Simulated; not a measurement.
# Eu2RbO4, LDA +U: a self-consistent calculation at fixed positions

Program: an electronic-structure code (development build), plane waves with its own PAW datasets. The cell is a crystal's, with a point defect. It was generated, and needn't be a real material.

## Input

Lengths are in Å, energies in eV and positions fractional. Keys for the starting density, mixing and convergence are left out.

```yaml
crystal:
  lattice:
    - [5.483669, 3.176944, 0.00787]
    - [-1.812459, 3.150217, 0.015941]
    - [-1.827528, 1.074918, 6.639493]
  atoms:
    - { symbol: Eu, position: [0.264083, 0.241635, 0.491818], spin: 7.0 }
    - { symbol: Eu, position: [0.788293, 0.736099, 0.528891], spin: 7.0 }
    - { symbol: Rb, position: [0.012399, 0.005757, 0.989392] }
    - { symbol: O, position: [0.12004, 0.657889, 0.667547] }
    - { symbol: O, position: [0.603479, 0.188438, 0.63702] }
    - { symbol: O, position: [0.39213, 0.872, 0.348287] }
    - { symbol: O, position: [0.881015, 0.426967, 0.329402] }
kpoints:
  mp_grid: { grid: [3, 5, 3], shift: [0.0, 0.0, 0.0] }
magnetization:
  spin_polarized: true
scf:
  occupations: { method: fermi_dirac }
  lower_state_search: "off"
hamiltonian:
  pseudopotentials: { kind: paw }
  xc: lda
  hubbard:
    projectors: all-electron-ortho-atomic
    sites: [{ species: Eu, l: f, u_eff: 3.5 }]
basis:
  ecutwfc: 420
```

## Result

- Free energy: -22526.7370 eV per cell, -3218.1053 eV per atom (its zero depends on the PAW datasets)
- Energy extrapolated to zero smearing: -22526.6729 eV per cell
- Valence electrons: 67
- k-points at the start of the run: 23
- Spin: collinear
- Total spin moment of the cell: about 11.0 μB

Electrons near each atom are the smooth valence density's integral over a sphere (radii in Å: Eu 1.40, Rb 1.40, O 0.95). The spheres may overlap, only waves up to 11 Å⁻¹ are summed, and the values aren't ionic charges. The spin moments are the program's own, from other spheres that don't overlap.

| Atom | Electrons | Spin moment, μB |
|---|---|---|
| Eu 1 | 14.90 | 5.82 |
| Eu 2 | 14.92 | 5.85 |
| Rb 3 | 7.45 | 0.00 |
| O 4 | 5.60 | -0.22 |
| O 5 | 5.57 | -0.33 |
| O 6 | 5.55 | -0.38 |
| O 7 | 5.53 | -0.32 |

Long-wave Fourier components of the smooth valence density, as its integral over the cell times exp(-iG·r), in electrons:

| h k l | d, Å | Re | Im |
|---|---|---|---|
| 0 0 1 | 6.633 | -34.4 | 1.97 |
| 1 0 0 | 6.261 | 8.62 | -1.07 |
| 1 0 -1 | 4.952 | 7.50 | -1.25 |
| 1 0 1 | 4.237 | 3.79 | 1.03 |
| 0 1 1 | 3.513 | 3.96 | 0.21 |
| 0 1 0 | 3.497 | 2.72 | 0.75 |
| 0 0 2 | 3.316 | 17.4 | -2.39 |
| 1 0 -2 | 3.139 | -0.86 | -0.56 |
| 2 0 0 | 3.131 | -11.3 | 5.64 |
| 1 1 0 | 3.114 | -15.3 | 1.52 |
| 1 -1 -1 | 3.113 | -7.48 | 4.55 |
| 2 0 -1 | 3.017 | 6.20 | -5.67 |
| 1 1 1 | 3.017 | 8.12 | -0.31 |
| 1 -1 0 | 2.996 | 5.59 | -8.71 |

This state isn't known to be the ground state.
